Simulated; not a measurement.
# InAg2Sc, r2SCAN0: a self-consistent calculation at fixed positions

Program: an electronic-structure code (development build), plane waves with its own PAW datasets. The cell is a known structure type with other elements put in, then strained and with its atoms displaced. It was generated, and needn't be a real material.

## Input

Lengths are in Å, energies in eV and positions fractional. Keys for the starting density, mixing and convergence are left out.

```yaml
crystal:
  lattice:
    - [0.080472, 3.3703, 3.332986]
    - [3.49679, 0.032799, 3.380659]
    - [3.504597, 3.42578, 0.024992]
  atoms:
    - { symbol: In, position: [0.455651, 0.403617, 0.633881] }
    - { symbol: Ag, position: [0.206935, 0.319449, 0.23535] }
    - { symbol: Ag, position: [0.753872, 0.8209, 0.714476] }
    - { symbol: Sc, position: [0.955097, 0.054075, 0.96404] }
kpoints:
  mp_grid: { grid: [3, 3, 3], shift: [0, 0, 0] }
magnetization:
  spin_polarized: false
scf:
  occupations: { method: fermi_dirac }
hamiltonian:
  pseudopotentials: { kind: paw }
  xc: r2scan0
basis:
  ecutwfc: 500
```

## Result

The hybrid ran on the mesh above. Its free energy and density were then corrected to a 5×5×5 mesh, by adding the change that an r2SCAN run showed between the two meshes.

- Free energy: -22957.7307 eV per cell, -5739.4327 eV per atom (its zero depends on the PAW datasets)
- Valence electrons: 62
- k-points at the start of the run: 14
- Spin: not polarised

Electrons near each atom are the smooth valence density's integral over a sphere (radii in Å: In 1.40, Ag 1.40, Sc 1.40). The spheres may overlap, only waves up to 11 Å⁻¹ are summed, and the values aren't ionic charges.

| Atom | Electrons |
|---|---|
| In 1 | 11.85 |
| Ag 2 | 18.29 |
| Ag 3 | 18.35 |
| Sc 4 | 9.43 |

Long-wave Fourier components of the smooth valence density, as the integral over the cell of the density times exp(-iG·r), in electrons:

| h k l | d, Å | Re | Im |
|---|---|---|---|
| 1 1 1 | 3.971 | -4.34 | 1.31 |
| 0 0 1 | 3.933 | -0.72 | 8.35 |
| 0 1 0 | 3.923 | -0.36 | -7.89 |
| 1 0 0 | 3.849 | 2.65 | 0.10 |
| 0 1 1 | 3.459 | -11.4 | 5.00 |
| 1 0 1 | 3.381 | -13.3 | -8.69 |
| 1 1 0 | 3.344 | -13.6 | 14.5 |
| 1 1 2 | 2.450 | 30.1 | -2.46 |
| 1 2 1 | 2.430 | 27.0 | -9.07 |
| 1 -1 0 | 2.387 | 26.9 | 11.9 |
| 0 1 -1 | 2.386 | 21.9 | -8.45 |
| 1 0 -1 | 2.379 | 27.6 | 4.88 |
| 2 1 1 | 2.369 | 29.9 | 3.25 |
| 1 2 2 | 2.101 | -0.16 | 0.99 |

This state isn't known to be the ground state.
